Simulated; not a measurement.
# SHo, r2SCAN: a self-consistent calculation at fixed positions

Program: an electronic-structure code (development build), plane waves with its own PAW datasets. The cell is a known structure type with other elements put in, at an estimated volume. It was generated, and needn't be a real material.

## Input

Lengths are in Å, energies in eV and positions fractional. Keys for the starting density, mixing and convergence are left out.

```yaml
crystal:
  lattice:
    - [0.0, 2.740299, 2.740299]
    - [2.740299, 0.0, 2.740299]
    - [2.740299, 2.740299, 0.0]
  atoms:
    - { symbol: S, position: [0.5, 0.5, 0.5] }
    - { symbol: Ho, position: [0.0, 0.0, 0.0] }
kpoints:
  mp_grid: { grid: [6, 6, 6], shift: [0.0, 0.0, 0.0] }
magnetization:
  spin_polarized: false
scf:
  occupations: { method: methfessel_paxton, width: 0.0127 }
hamiltonian:
  pseudopotentials: { kind: paw }
  xc: r2scan
basis:
  ecutwfc: 500
```

## Result

- Free energy: -12238.4322 eV per cell, -6119.2161 eV per atom (its zero depends on the PAW datasets)
- Energy extrapolated to zero smearing: -12238.4321 eV per cell
- Valence electrons: 27
- k-points at the start of the run: 112 (the crystal's symmetry wasn't imposed)
- Spin: not polarised

Electrons near each atom are the smooth valence density's integral over a sphere (radii in Å: S 1.32, Ho 1.40). The spheres may overlap, only waves up to 11 Å⁻¹ are summed, and the values aren't ionic charges.

| Atom | Electrons |
|---|---|
| S 1 | 5.56 |
| Ho 2 | 19.04 |

Long-wave Fourier components of the smooth valence density, as its integral over the cell times exp(-iG·r), in electrons:

| h k l | d, Å | Re | Im |
|---|---|---|---|
| 0 0 1 | 3.164 | 11.1 | 0.00 |
| 0 1 0 | 3.164 | 11.1 | 0.00 |
| 1 0 0 | 3.164 | 11.1 | 0.00 |
| 1 1 1 | 3.164 | 11.1 | 0.00 |
| 0 1 1 | 2.740 | 15.0 | 0.00 |
| 1 0 1 | 2.740 | 15.0 | 0.00 |
| 1 1 0 | 2.740 | 15.0 | 0.00 |
| 0 1 -1 | 1.938 | 9.70 | 0.00 |
| 1 0 -1 | 1.938 | 9.72 | 0.00 |
| 1 1 2 | 1.938 | 9.72 | 0.00 |
| 1 2 1 | 1.938 | 9.70 | 0.00 |
| 1 -1 0 | 1.938 | 9.70 | 0.00 |
| 2 1 1 | 1.938 | 9.72 | 0.00 |
| 0 1 2 | 1.653 | 7.07 | 0.00 |

This state isn't known to be the ground state.
